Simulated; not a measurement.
# Ni4P4Tm2, r2SCAN: a self-consistent calculation at fixed positions

Program: an electronic-structure code (development build), plane waves with its own PAW datasets. The cell matches entry 1538584 of the Crystallography Open Database, at 0.982 times its volume per atom.

## Input

Lengths are in Å, energies in eV and positions fractional. Keys for the starting density, mixing and convergence are left out.

```yaml
crystal:
  lattice:
    - [-1.89963723, 1.89963723, 4.62611108]
    - [3.79927447, -3.79927447, 9.25222215]
    - [1.89963723, 1.89963723, -4.62611108]
  atoms:
    - { symbol: Ni, position: [0.75, 0.125, 0.5], spin: 2.0 }
    - { symbol: Ni, position: [0.75, 0.625, 0.5], spin: -2.0 }
    - { symbol: Ni, position: [0.25, 0.375, 0.5], spin: 2.0 }
    - { symbol: Ni, position: [0.25, 0.875, 0.5], spin: -2.0 }
    - { symbol: P, position: [0.375, 0.1875, 0.0] }
    - { symbol: P, position: [0.375, 0.6875, 0.0] }
    - { symbol: P, position: [0.625, 0.3125, 0.0] }
    - { symbol: P, position: [0.625, 0.8125, 0.0] }
    - { symbol: Tm, position: [0.0, 0.0, 0.0], spin: 2.0 }
    - { symbol: Tm, position: [0.0, 0.5, 0.0], spin: -2.0 }
kpoints:
  mp_grid: { grid: [5, 3, 7], shift: [0.5, 0.5, 0.0] }
magnetization:
  spin_polarized: true
scf:
  occupations: { method: fermi_dirac, width: 0.0191 }
hamiltonian:
  pseudopotentials: { kind: paw }
  xc: r2scan
basis:
  ecutwfc: 500
```

## Result

- Free energy: -52274.0622 eV per cell, -5227.4062 eV per atom (its zero depends on the PAW datasets)
- Energy extrapolated to zero smearing: -52274.0574 eV per cell
- Valence electrons: 138
- k-points at the start of the run: 53
- Spin: collinear
- Total spin moment of the cell: about 0.0 μB

Electrons near each atom are the smooth valence density's integral over a sphere (radii in Å: Ni 1.38, P 1.39, Tm 1.40). The spheres may overlap, only waves up to 11 Å⁻¹ are summed, and the values aren't ionic charges. The spin moments are the program's own, from other spheres that don't overlap.

| Atom | Electrons | Spin moment, μB |
|---|---|---|
| Ni 1 | 18.44 | 0.01 |
| Ni 2 | 18.44 | -0.01 |
| Ni 3 | 18.44 | -0.01 |
| Ni 4 | 18.44 | 0.01 |
| P 5 | 5.25 | 0.00 |
| P 6 | 5.25 | 0.00 |
| P 7 | 5.25 | 0.00 |
| P 8 | 5.25 | 0.00 |
| Tm 9 | 20.96 | 1.63 |
| Tm 10 | 20.96 | -1.63 |

Long-wave Fourier components of the smooth valence density, as its integral over the cell times exp(-iG·r), in electrons:

| h k l | d, Å | Re | Im |
|---|---|---|---|
| 1 2 -1 | 4.626 | -25.4 | 0.00 |
| 1 0 -1 | 3.514 | 27.4 | 0.00 |
| 0 2 0 | 3.514 | 27.4 | 0.00 |
| 0 2 -1 | 3.514 | 27.4 | 0.00 |
| 1 0 0 | 3.514 | 27.4 | 0.00 |
| 0 0 1 | 2.687 | -17.1 | 0.00 |
| 1 -2 0 | 2.687 | -17.1 | 0.00 |
| 2 2 -2 | 2.394 | 29.6 | 0.00 |
| 1 4 -1 | 2.394 | 29.6 | 0.00 |
| 1 4 -2 | 2.394 | 29.6 | 0.00 |
| 2 2 -1 | 2.394 | 29.6 | 0.00 |
| 1 2 -2 | 2.323 | 73.4 | 0.00 |
| 2 0 -1 | 2.323 | 73.4 | 0.00 |
| 0 4 -1 | 2.323 | 73.4 | 0.00 |

This state isn't known to be the ground state. An open f shell has many self-consistent states, and a run often ends in a higher one.
